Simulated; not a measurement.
# Ce2P4B4, PBE: a self-consistent calculation at fixed positions

Program: an electronic-structure code (development build), plane waves with its own PAW datasets. The cell is disordered. It was generated, and needn't be a real material.

## Input

Lengths are in Å, energies in eV and positions fractional. Keys for the starting density, mixing and convergence are left out.

```yaml
crystal:
  lattice:
    - [5.716931, 0.497764, -0.656315]
    - [0.648114, 4.771437, -0.929479]
    - [0.591458, 0.069462, 6.250948]
  atoms:
    - { symbol: Ce, position: [0.614005, 0.649052, 0.929893] }
    - { symbol: Ce, position: [0.072718, 0.967619, 0.229806] }
    - { symbol: P, position: [0.195244, 0.900304, 0.686752] }
    - { symbol: P, position: [0.033222, 0.501972, 0.648068] }
    - { symbol: P, position: [0.721827, 0.035961, 0.646232] }
    - { symbol: P, position: [0.15381, 0.366903, 0.965951] }
    - { symbol: B, position: [0.499402, 0.640629, 0.3588] }
    - { symbol: B, position: [0.585422, 0.041656, 0.318017] }
    - { symbol: B, position: [0.308643, 0.376707, 0.41016] }
    - { symbol: B, position: [0.839862, 0.614181, 0.375261] }
kpoints:
  mp_grid: { grid: [3, 4, 3], shift: [0.0, 0.0, 0.0] }
magnetization:
  spin_polarized: false
scf:
  occupations: { method: fermi_dirac }
  lower_state_search: "off"
hamiltonian:
  pseudopotentials: { kind: paw }
  xc: pbe
basis:
  ecutwfc: 420
```

## Result

- Free energy: -16794.8055 eV per cell, -1679.4806 eV per atom (its zero depends on the PAW datasets)
- Energy extrapolated to zero smearing: -16794.6113 eV per cell
- Valence electrons: 56
- k-points at the start of the run: 19
- Spin: not polarised

Electrons near each atom are the smooth valence density's integral over a sphere (radii in Å: Ce 1.40, P 1.39, B 1.15). The spheres may overlap, only waves up to 11 Å⁻¹ are summed, and the values aren't ionic charges.

| Atom | Electrons |
|---|---|
| Ce 1 | 9.33 |
| Ce 2 | 9.37 |
| P 3 | 4.45 |
| P 4 | 4.88 |
| P 5 | 4.37 |
| P 6 | 4.54 |
| B 7 | 2.55 |
| B 8 | 2.50 |
| B 9 | 2.55 |
| B 10 | 2.59 |

Long-wave Fourier components of the smooth valence density, as its integral over the cell times exp(-iG·r), in electrons:

| h k l | d, Å | Re | Im |
|---|---|---|---|
| 0 0 1 | 6.191 | 0.71 | -1.90 |
| 1 0 0 | 5.611 | 3.59 | -0.81 |
| 0 1 0 | 4.699 | 0.95 | 7.68 |
| 1 0 1 | 4.202 | -5.04 | -1.66 |
| 1 0 -1 | 4.115 | 0.37 | 3.62 |
| 1 1 0 | 4.113 | 0.14 | -5.23 |
| 0 1 -1 | 4.083 | -2.76 | 8.04 |
| 1 1 -1 | 3.651 | -0.67 | -2.55 |
| 0 1 1 | 3.476 | -3.30 | -2.86 |
| 1 -1 0 | 3.245 | 7.24 | 0.96 |
| 1 1 1 | 3.238 | 0.41 | -10.1 |
| 0 0 2 | 3.096 | -3.04 | 3.41 |
| 1 -1 1 | 3.037 | 2.24 | -2.81 |
| 0 1 -2 | 2.808 | -5.89 | 4.83 |

This state isn't known to be the ground state.
